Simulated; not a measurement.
# Rh3CeGa, PBE with spin-orbit coupling: a self-consistent calculation at fixed positions

Program: an electronic-structure code (development build), plane waves with its own PAW datasets. The cell is a known structure type with other elements put in, then strained and with its atoms displaced. It was generated, and needn't be a real material.

## Input

Lengths are in Å, energies in eV and positions fractional. Keys for the starting density, mixing and convergence are left out.

```yaml
crystal:
  lattice:
    - [4.355743, -0.019361, 0.016672]
    - [-0.019361, 4.288009, 0.036658]
    - [0.016672, 0.036658, 4.34126]
  atoms:
    - { symbol: Rh, position: [0.017681, 0.491246, 0.460097] }
    - { symbol: Rh, position: [0.488097, 0.979995, 0.550672] }
    - { symbol: Rh, position: [0.512042, 0.523426, 0.040532] }
    - { symbol: Ce, position: [0.01463, 0.992602, 0.990659] }
    - { symbol: Ga, position: [0.462764, 0.459162, 0.547766] }
kpoints:
  mp_grid: { grid: [4, 4, 4], shift: [0.5, 0.5, 0.5] }
magnetization:
  noncollinear: true
  spin_orbit: true
scf:
  occupations: { method: gaussian, width: 0.1278 }
hamiltonian:
  pseudopotentials: { kind: paw_fr }
  xc: pbe
basis:
  ecutwfc: 420
```

## Result

- Free energy: -29577.6912 eV per cell, -5915.5382 eV per atom (its zero depends on the PAW datasets)
- Energy extrapolated to zero smearing: -29577.6731 eV per cell
- Valence electrons: 76
- k-points at the start of the run: 32
- Spin: spinor wavefunctions, with every site's spin moment under 0.01 μB

Electrons near each atom are the smooth valence density's integral over a sphere (radii in Å: Rh 1.40, Ce 1.40, Ga 1.40). The spheres may overlap, only waves up to 11 Å⁻¹ are summed, and the values aren't ionic charges.

| Atom | Electrons |
|---|---|
| Rh 1 | 16.73 |
| Rh 2 | 16.76 |
| Rh 3 | 16.62 |
| Ce 4 | 9.39 |
| Ga 5 | 14.60 |

Long-wave Fourier components of the smooth valence density, as its integral over the cell times exp(-iG·r), in electrons:

| h k l | d, Å | Re | Im |
|---|---|---|---|
| 1 0 0 | 4.356 | -16.6 | -4.70 |
| 0 0 1 | 4.341 | -15.8 | 1.08 |
| 0 1 0 | 4.287 | -16.4 | 0.55 |
| 1 0 1 | 3.087 | 3.32 | -1.37 |
| 0 1 1 | 3.077 | 3.50 | 9.84 |
| 1 -1 0 | 3.069 | 3.03 | 2.30 |
| 1 0 -1 | 3.063 | 1.63 | 10.1 |
| 1 1 0 | 3.042 | 1.78 | 0.19 |
| 0 1 -1 | 3.025 | 2.42 | -3.13 |
| 1 -1 -1 | 2.514 | 20.7 | -1.24 |
| 1 1 1 | 2.512 | 21.0 | -5.02 |
| 1 -1 1 | 2.498 | 21.5 | -1.82 |
| 1 1 -1 | 2.471 | 22.3 | -4.08 |
| 2 0 0 | 2.178 | 31.0 | 1.26 |

This state isn't known to be the ground state. An open f shell has many self-consistent states, and a run often ends in a higher one.
